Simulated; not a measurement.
# Ba2Ti2O6, r2SCAN: a self-consistent calculation at fixed positions

Program: an electronic-structure code (development build), plane waves with its own PAW datasets. The cell matches entry 9016084 of the Crystallography Open Database, at 1.038 times its volume per atom.

## Input

Lengths are in Å, energies in eV and positions fractional. Keys for the starting density, mixing and convergence are left out.

```yaml
crystal:
  lattice:
    - [-8.06670129, 0.0, 0.0]
    - [0.0, -2.87212104, 2.88097921]
    - [0.0, 2.87212104, 2.88097921]
  atoms:
    - { symbol: Ba, position: [0.0, 0.0, 0.0] }
    - { symbol: Ba, position: [0.5, 0.0, 0.0] }
    - { symbol: Ti, position: [0.25, 0.5079, 0.5079] }
    - { symbol: Ti, position: [0.75, 0.5079, 0.5079] }
    - { symbol: O, position: [0.0, 0.4921, 0.4921] }
    - { symbol: O, position: [0.5, 0.4921, 0.4921] }
    - { symbol: O, position: [0.25, 0.99371, 0.50251] }
    - { symbol: O, position: [0.75, 0.99371, 0.50251] }
    - { symbol: O, position: [0.25, 0.50251, 0.99371] }
    - { symbol: O, position: [0.75, 0.50251, 0.99371] }
kpoints:
  mp_grid: { grid: [3, 5, 5], shift: [0.5, 0.0, 0.0] }
magnetization:
  spin_polarized: false
scf:
  occupations: { method: fermi_dirac }
hamiltonian:
  pseudopotentials: { kind: paw }
  xc: r2scan
basis:
  ecutwfc: 500
```

## Result

- Free energy: -20367.4554 eV per cell, -2036.7455 eV per atom (its zero depends on the PAW datasets)
- Energy extrapolated to zero smearing: -20367.4554 eV per cell
- Valence electrons: 80
- k-points at the start of the run: 18
- Spin: not polarised

Electrons near each atom are the smooth valence density's integral over a sphere (radii in Å: Ba 1.40, Ti 1.40, O 0.95). The spheres may overlap, only waves up to 11 Å⁻¹ are summed, and the values aren't ionic charges.

| Atom | Electrons |
|---|---|
| Ba 1 | 7.41 |
| Ba 2 | 7.41 |
| Ti 3 | 11.45 |
| Ti 4 | 11.45 |
| O 5 | 5.72 |
| O 6 | 5.72 |
| O 7 | 5.71 |
| O 8 | 5.71 |
| O 9 | 5.71 |
| O 10 | 5.71 |

Long-wave Fourier components of the smooth valence density, as its integral over the cell times exp(-iG·r), in electrons:

| h k l | d, Å | Re | Im |
|---|---|---|---|
| 0 0 1 | 4.068 | -17.0 | 0.94 |
| 0 1 0 | 4.068 | -17.0 | 0.94 |
| 2 0 0 | 4.033 | -17.0 | 0.00 |
| 0 1 1 | 2.881 | 11.1 | -0.96 |
| 0 1 -1 | 2.872 | 11.2 | 0.00 |
| 2 0 1 | 2.864 | 11.1 | -1.63 |
| 2 0 -1 | 2.864 | 11.1 | 1.63 |
| 2 1 0 | 2.864 | 11.1 | -1.63 |
| 2 -1 0 | 2.864 | 11.1 | 1.63 |
| 2 1 1 | 2.344 | 14.6 | 2.26 |
| 2 -1 -1 | 2.344 | 14.6 | -2.26 |
| 2 1 -1 | 2.340 | 14.5 | 0.00 |
| 2 -1 1 | 2.340 | 14.5 | 0.00 |
| 0 0 2 | 2.034 | 30.3 | -0.02 |

This state isn't known to be the ground state.
